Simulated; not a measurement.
# Al4Au3, r2SCAN: a self-consistent calculation at fixed positions

Program: an electronic-structure code (development build), plane waves with its own PAW datasets. The cell is a crystal's, with a point defect. It was generated, and needn't be a real material.

## Input

Lengths are in Å, energies in eV and positions fractional. Keys for the starting density, mixing and convergence are left out.

```yaml
crystal:
  lattice:
    - [6.237163, -0.024939, -0.058612]
    - [-0.012971, 3.220638, 0.030567]
    - [-0.395518, 0.059349, 6.163072]
  atoms:
    - { symbol: Al, position: [0.301583, 0.258508, 0.91256] }
    - { symbol: Al, position: [0.681307, 0.737464, 0.074944] }
    - { symbol: Au, position: [0.480289, 0.276273, 0.29101] }
    - { symbol: Au, position: [0.009161, 0.233806, 0.175988] }
    - { symbol: Au, position: [0.999565, 0.768528, 0.819269] }
    - { symbol: Al, position: [0.814409, 0.242668, 0.554138] }
    - { symbol: Al, position: [0.174698, 0.744722, 0.451893] }
kpoints:
  mp_grid: { grid: [3, 6, 3], shift: [0.5, 0.5, 0.5] }
magnetization:
  spin_polarized: false
scf:
  occupations: { method: fermi_dirac }
  lower_state_search: "off"
hamiltonian:
  pseudopotentials: { kind: paw }
  xc: r2scan
basis:
  ecutwfc: 500
```

## Result

- Free energy: -41653.0057 eV per cell, -5950.4294 eV per atom (its zero depends on the PAW datasets)
- Energy extrapolated to zero smearing: -41652.9704 eV per cell
- Valence electrons: 69
- k-points at the start of the run: 27
- Spin: not polarised

Electrons near each atom are the smooth valence density's integral over a sphere (radii in Å: Al 1.40, Au 1.40). The spheres may overlap, only waves up to 11 Å⁻¹ are summed, and the values aren't ionic charges.

| Atom | Electrons |
|---|---|
| Al 1 | 2.28 |
| Al 2 | 2.30 |
| Au 3 | 18.14 |
| Au 4 | 18.25 |
| Au 5 | 18.29 |
| Al 6 | 2.21 |
| Al 7 | 2.25 |

Long-wave Fourier components of the smooth valence density, as its integral over the cell times exp(-iG·r), in electrons:

| h k l | d, Å | Re | Im |
|---|---|---|---|
| 1 0 0 | 6.221 | 17.1 | -3.00 |
| 0 0 1 | 6.158 | 9.96 | -15.8 |
| 1 0 -1 | 4.546 | 17.1 | -14.8 |
| 1 0 1 | 4.224 | 12.5 | 14.4 |
| 0 1 0 | 3.220 | 0.58 | -12.2 |
| 2 0 0 | 3.110 | 34.4 | 1.43 |
| 0 0 2 | 3.079 | -24.0 | 5.40 |
| 0 1 1 | 2.876 | -28.9 | 4.51 |
| 1 -1 0 | 2.868 | 6.36 | -10.8 |
| 2 0 -1 | 2.862 | 5.72 | 9.13 |
| 1 1 0 | 2.852 | 2.30 | 11.1 |
| 1 0 -2 | 2.844 | -5.29 | 7.25 |
| 0 1 -1 | 2.832 | 31.4 | 0.50 |
| 2 0 1 | 2.698 | 7.41 | -10.9 |

This state isn't known to be the ground state.
